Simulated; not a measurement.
# Eu, PBE +U: a self-consistent calculation at fixed positions

Program: an electronic-structure code (development build), plane waves with its own PAW datasets. The system is an isolated atom, molecule or cluster in a periodic box.

## Input

Lengths are in Å, energies in eV and positions fractional. Keys for the starting density, mixing and convergence are left out.

```yaml
crystal:
  lattice:
    - [10.411906, 0.0, 0.0]
    - [0.0, 9.898197, 0.0]
    - [0.0, 0.0, 8.254474]
  atoms:
    - { symbol: Eu, position: [0.745283, 0.445437, 0.441087] }
kpoints:
  mp_grid: { grid: [1, 1, 1], shift: [0.0, 0.0, 0.0] }
magnetization:
  spin_polarized: false
scf:
  occupations: { method: fermi_dirac }
hamiltonian:
  pseudopotentials: { kind: paw }
  xc: pbe
  hubbard:
    projectors: all-electron-ortho-atomic
    sites: [{ species: Eu, l: f, u_eff: 2.07 }]
basis:
  ecutwfc: 420
```

## Result

- Free energy: -8756.5018 eV per cell, -8756.5018 eV per atom (its zero depends on the PAW datasets)
- Energy extrapolated to zero smearing: -8756.4321 eV per cell
- Valence electrons: 17
- k-points at the start of the run: 1 (the crystal's symmetry wasn't imposed)
- Spin: not polarised

Electrons near each atom are the smooth valence density's integral over a sphere (radii in Å: Eu 1.40). The spheres may overlap, only waves up to 11 Å⁻¹ are summed, and the values aren't ionic charges.

| Atom | Electrons |
|---|---|
| Eu 1 | 14.65 |

Eigenvalues of the Hubbard occupation matrices (for one spin):

- Eu 1 4f: 0.00 0.00 0.00 0.50 1.00 1.00 1.00

Long-wave Fourier components of the smooth valence density, as its integral over the cell times exp(-iG·r), in electrons:

| h k l | d, Å | Re | Im |
|---|---|---|---|
| 1 0 0 | 10.412 | -0.47 | 15.8 |
| 0 1 0 | 9.898 | -14.8 | -5.29 |
| 0 0 1 | 8.255 | -14.2 | -5.50 |
| 1 1 0 | 7.174 | 5.39 | -13.8 |
| 1 -1 0 | 7.174 | -4.57 | -14.1 |
| 1 0 1 | 6.468 | 5.60 | -13.2 |
| 1 0 -1 | 6.468 | -4.80 | -13.5 |
| 0 1 1 | 6.339 | 10.8 | 9.35 |
| 0 1 -1 | 6.339 | 14.3 | -0.39 |
| 1 1 1 | 5.415 | -9.19 | 10.0 |
| 1 1 -1 | 5.415 | -0.03 | 13.6 |
| 1 -1 1 | 5.415 | -0.77 | 13.6 |
| 1 -1 -1 | 5.415 | 8.58 | 10.5 |
| 2 0 0 | 5.206 | -13.4 | -0.80 |

This state isn't known to be the ground state.
